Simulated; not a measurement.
# Mg4O4H4F4, a composed functional: a self-consistent calculation at fixed positions

Program: an electronic-structure code (development build), plane waves with its own PAW datasets. The cell is a known structure type with other elements put in, at an estimated volume, with no exact symmetry. It was generated, and needn't be a real material.

## Input

Lengths are in Å, energies in eV and positions fractional. Keys for the starting density, mixing and convergence are left out.

```yaml
crystal:
  lattice:
    - [9.88813983, 0.09723103, 0.01783868]
    - [0.02948904, 3.02749964, 0.03120314]
    - [0.00823498, 0.04749054, 4.7454879]
  atoms:
    - { symbol: Mg, position: [0.130205, 0.75213, 0.517167] }
    - { symbol: Mg, position: [0.366289, 0.253317, 0.013449] }
    - { symbol: Mg, position: [0.638216, 0.743411, 0.991193] }
    - { symbol: Mg, position: [0.868095, 0.252569, 0.487328] }
    - { symbol: O, position: [0.453544, 0.742382, 0.776155] }
    - { symbol: O, position: [0.047964, 0.250997, 0.280513] }
    - { symbol: O, position: [0.94885, 0.749881, 0.720723] }
    - { symbol: O, position: [0.548954, 0.247333, 0.221567] }
    - { symbol: H, position: [0.92322, 0.751624, 0.90982] }
    - { symbol: H, position: [0.580803, 0.251085, 0.416176] }
    - { symbol: H, position: [0.423176, 0.748031, 0.585059] }
    - { symbol: H, position: [0.075402, 0.26216, 0.092708] }
    - { symbol: F, position: [0.206483, 0.236659, 0.755618] }
    - { symbol: F, position: [0.294845, 0.750878, 0.253081] }
    - { symbol: F, position: [0.698958, 0.25388, 0.759696] }
    - { symbol: F, position: [0.797441, 0.752063, 0.248764] }
kpoints:
  mp_grid: { grid: [2, 6, 4], shift: [0.0, 0.5, 0.5] }
magnetization:
  spin_polarized: false
scf:
  occupations: { method: fermi_dirac }
  lower_state_search: "off"
hamiltonian:
  pseudopotentials: { kind: paw }
  xc: { exchange: rpbe, correlation: pbe }
basis:
  ecutwfc: 420
```

## Result

- Free energy: -13305.3390 eV per cell, -831.5837 eV per atom (its zero depends on the PAW datasets)
- Energy extrapolated to zero smearing: -13305.3390 eV per cell
- Valence electrons: 96
- k-points at the start of the run: 24
- Spin: not polarised

Electrons near each atom are the smooth valence density's integral over a sphere (radii in Å: Mg 1.40, O 0.95, H 0.66, F 0.96). The spheres may overlap, only waves up to 11 Å⁻¹ are summed, and the values aren't ionic charges.

| Atom | Electrons |
|---|---|
| Mg 1 | 9.73 |
| Mg 2 | 9.75 |
| Mg 3 | 9.88 |
| Mg 4 | 9.76 |
| O 5 | 5.95 |
| O 6 | 5.99 |
| O 7 | 5.99 |
| O 8 | 5.94 |
| H 9 | 1.16 |
| H 10 | 1.03 |
| H 11 | 1.09 |
| H 12 | 1.16 |
| F 13 | 6.79 |
| F 14 | 6.79 |
| F 15 | 6.80 |
| F 16 | 6.79 |

Long-wave Fourier components of the smooth valence density, as its integral over the cell times exp(-iG·r), in electrons:

| h k l | d, Å | Re | Im |
|---|---|---|---|
| 1 0 0 | 9.887 | 0.16 | 0.33 |
| 2 0 0 | 4.943 | -5.15 | -0.07 |
| 0 0 1 | 4.745 | 0.37 | 0.00 |
| 1 0 1 | 4.283 | -23.0 | 0.28 |
| 1 0 -1 | 4.272 | -23.4 | 0.59 |
| 2 0 1 | 3.429 | 1.70 | -0.27 |
| 2 0 -1 | 3.418 | -4.58 | -0.49 |
| 3 0 0 | 3.296 | 0.92 | 0.48 |
| 0 1 0 | 3.027 | -0.24 | 0.02 |
| 1 1 0 | 2.910 | 0.14 | -0.20 |
| 1 -1 0 | 2.878 | 0.94 | -1.17 |
| 3 0 1 | 2.711 | 20.0 | -0.45 |
| 3 0 -1 | 2.703 | 20.6 | -0.35 |
| 2 1 0 | 2.604 | 3.88 | -0.62 |

This state isn't known to be the ground state.
